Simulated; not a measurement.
# Rb2Fe6, LDA with spin-orbit coupling: a self-consistent calculation at fixed positions

Program: an electronic-structure code (development build), plane waves with its own PAW datasets. The cell is a known structure type with other elements put in, at an estimated volume. It was generated, and needn't be a real material.

## Input

Lengths are in Å, energies in eV and positions fractional. Keys for the starting density, mixing and convergence are left out.

```yaml
crystal:
  lattice:
    - [-3.38635881, 3.38635881, 3.74686125]
    - [3.38635881, -3.38635881, 3.74686125]
    - [3.38635881, 3.38635881, -3.74686125]
  atoms:
    - { symbol: Rb, position: [0.75, 0.25, 0.5] }
    - { symbol: Rb, position: [0.25, 0.75, 0.5] }
    - { symbol: Fe, position: [0.7511, 0.7511, 0.0], spin: 4, spin_axis: [0.55691, 0.55691, -0.6162] }
    - { symbol: Fe, position: [0.2489, 0.2489, 0.0], spin: 4, spin_axis: [0.55691, 0.55691, -0.6162] }
    - { symbol: Fe, position: [0.7507, 0.7507, 0.5014], spin: 4, spin_axis: [0.55691, 0.55691, -0.6162] }
    - { symbol: Fe, position: [0.7507, 0.2493, 0.0], spin: 4, spin_axis: [0.55691, 0.55691, -0.6162] }
    - { symbol: Fe, position: [0.2493, 0.2493, 0.4986], spin: 4, spin_axis: [0.55691, 0.55691, -0.6162] }
    - { symbol: Fe, position: [0.2493, 0.7507, 0.0], spin: 4, spin_axis: [0.55691, 0.55691, -0.6162] }
kpoints:
  mp_grid: { grid: [4, 4, 4], shift: [0.0, 0.0, 0.0] }
magnetization:
  noncollinear: true
  spin_orbit: true
scf:
  occupations: { method: fermi_dirac, width: 0.1152 }
hamiltonian:
  pseudopotentials: { kind: paw_fr }
  xc: lda
basis:
  ecutwfc: 420
```

## Result

- Free energy: -32847.5645 eV per cell, -4105.9456 eV per atom (its zero depends on the PAW datasets)
- Energy extrapolated to zero smearing: -32847.2798 eV per cell
- Valence electrons: 114
- k-points at the start of the run: 24
- Spin: spinor wavefunctions
- Total spin moment of the cell: about (12.3, 12.3, -0.9) μB

Electrons near each atom are the smooth valence density's integral over a sphere (radii in Å: Rb 1.40, Fe 1.40). The spheres may overlap, only waves up to 11 Å⁻¹ are summed, and the values aren't ionic charges. The spin moments are the program's own, under a smooth weight round each atom that overlaps its neighbours', so an atom can show some of a neighbour's spin and they needn't add up to the total.

| Atom | Electrons | Spin moment (x, y, z), μB |
|---|---|---|
| Rb 1 | 7.60 | 0.00, 0.00, 0.00 |
| Rb 2 | 7.60 | 0.00, 0.00, 0.00 |
| Fe 3 | 14.97 | 1.95, 1.95, -0.14 |
| Fe 4 | 14.97 | 1.95, 1.95, -0.14 |
| Fe 5 | 15.01 | 1.93, 1.93, -0.14 |
| Fe 6 | 15.01 | 1.93, 1.93, -0.14 |
| Fe 7 | 15.01 | 1.93, 1.93, -0.14 |
| Fe 8 | 15.01 | 1.93, 1.93, -0.14 |

Long-wave Fourier components of the smooth valence density, as its integral over the cell times exp(-iG·r), in electrons:

| h k l | d, Å | Re | Im |
|---|---|---|---|
| 0 1 0 | 5.025 | 0.44 | 0.00 |
| 0 1 -1 | 5.025 | 0.44 | 0.00 |
| 1 0 0 | 5.025 | 0.44 | 0.00 |
| 1 0 -1 | 5.025 | 0.44 | 0.00 |
| 1 -1 0 | 4.789 | 15.0 | 0.00 |
| 0 0 1 | 4.789 | 15.0 | 0.00 |
| 1 1 -1 | 3.747 | 14.9 | 0.00 |
| 1 -1 1 | 3.386 | -14.7 | 0.00 |
| 1 -1 -1 | 3.386 | -14.7 | 0.00 |
| 0 2 -1 | 2.951 | -14.3 | 0.00 |
| 1 1 0 | 2.951 | -14.3 | 0.00 |
| 1 1 -2 | 2.951 | -14.3 | 0.00 |
| 2 0 -1 | 2.951 | -14.3 | 0.00 |
| 1 -2 0 | 2.808 | -0.04 | 0.00 |

This state isn't known to be the ground state.
